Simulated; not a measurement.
# S4Mn2Ag2, PBEsol: a self-consistent calculation at fixed positions

Program: an electronic-structure code (development build), plane waves with its own PAW datasets. The cell is a known structure type with other elements put in, at an estimated volume. It was generated, and needn't be a real material.

## Input

Lengths are in Å, energies in eV and positions fractional. Keys for the starting density, mixing and convergence are left out.

```yaml
crystal:
  lattice:
    - [3.89457056, 3.88632687, 0.0]
    - [3.89457056, -3.88632687, 0.0]
    - [3.7494374, 0.0, -4.72722637]
  atoms:
    - { symbol: S, position: [0.998, 0.68, 0.773] }
    - { symbol: S, position: [0.68, 0.998, 0.273] }
    - { symbol: Mn, position: [0.6173, 0.3747, 0.989] }
    - { symbol: Mn, position: [0.3747, 0.6173, 0.489] }
    - { symbol: S, position: [0.511, 0.275, 0.713] }
    - { symbol: S, position: [0.275, 0.511, 0.213] }
    - { symbol: Ag, position: [0.0947, 0.9053, 0.0] }
    - { symbol: Ag, position: [0.9053, 0.0947, 0.5] }
kpoints:
  mp_grid: { grid: [4, 4, 4], shift: [0.0, 0.0, 0.5] }
magnetization:
  spin_polarized: false
scf:
  occupations: { method: fermi_dirac, width: 0.0108 }
  lower_state_search: "off"
hamiltonian:
  pseudopotentials: { kind: paw }
  xc: pbesol
basis:
  ecutwfc: 420
```

## Result

- Free energy: -26322.8331 eV per cell, -3290.3541 eV per atom (its zero depends on the PAW datasets)
- Energy extrapolated to zero smearing: -26322.8318 eV per cell
- Valence electrons: 92
- k-points at the start of the run: 20
- Spin: not polarised

Electrons near each atom are the smooth valence density's integral over a sphere (radii in Å: S 1.32, Mn 1.40, Ag 1.40). The spheres may overlap, only waves up to 11 Å⁻¹ are summed, and the values aren't ionic charges.

| Atom | Electrons |
|---|---|
| S 1 | 5.64 |
| S 2 | 5.64 |
| Mn 3 | 15.11 |
| Mn 4 | 15.11 |
| S 5 | 5.56 |
| S 6 | 5.56 |
| Ag 7 | 18.26 |
| Ag 8 | 18.26 |

Long-wave Fourier components of the smooth valence density, as its integral over the cell times exp(-iG·r), in electrons:

| h k l | d, Å | Re | Im |
|---|---|---|---|
| 0 1 0 | 4.800 | 5.39 | -0.47 |
| 1 0 0 | 4.800 | 5.39 | -0.47 |
| 0 1 1 | 4.710 | 0.56 | -0.66 |
| 1 0 1 | 4.710 | -0.56 | 0.66 |
| 1 -1 0 | 3.886 | 9.63 | 0.00 |
| 1 1 0 | 3.051 | 45.3 | 11.0 |
| 1 -1 1 | 3.002 | 11.1 | -43.6 |
| 1 -1 -1 | 3.002 | -11.1 | -43.6 |
| 1 1 2 | 2.961 | 47.2 | -6.09 |
| 0 1 -1 | 2.760 | -1.77 | 1.80 |
| 1 0 -1 | 2.760 | 1.77 | -1.80 |
| 0 2 1 | 2.750 | -1.07 | 33.2 |
| 2 0 1 | 2.750 | 1.07 | -33.2 |
| 0 1 2 | 2.709 | 5.00 | -0.94 |

This state isn't known to be the ground state.
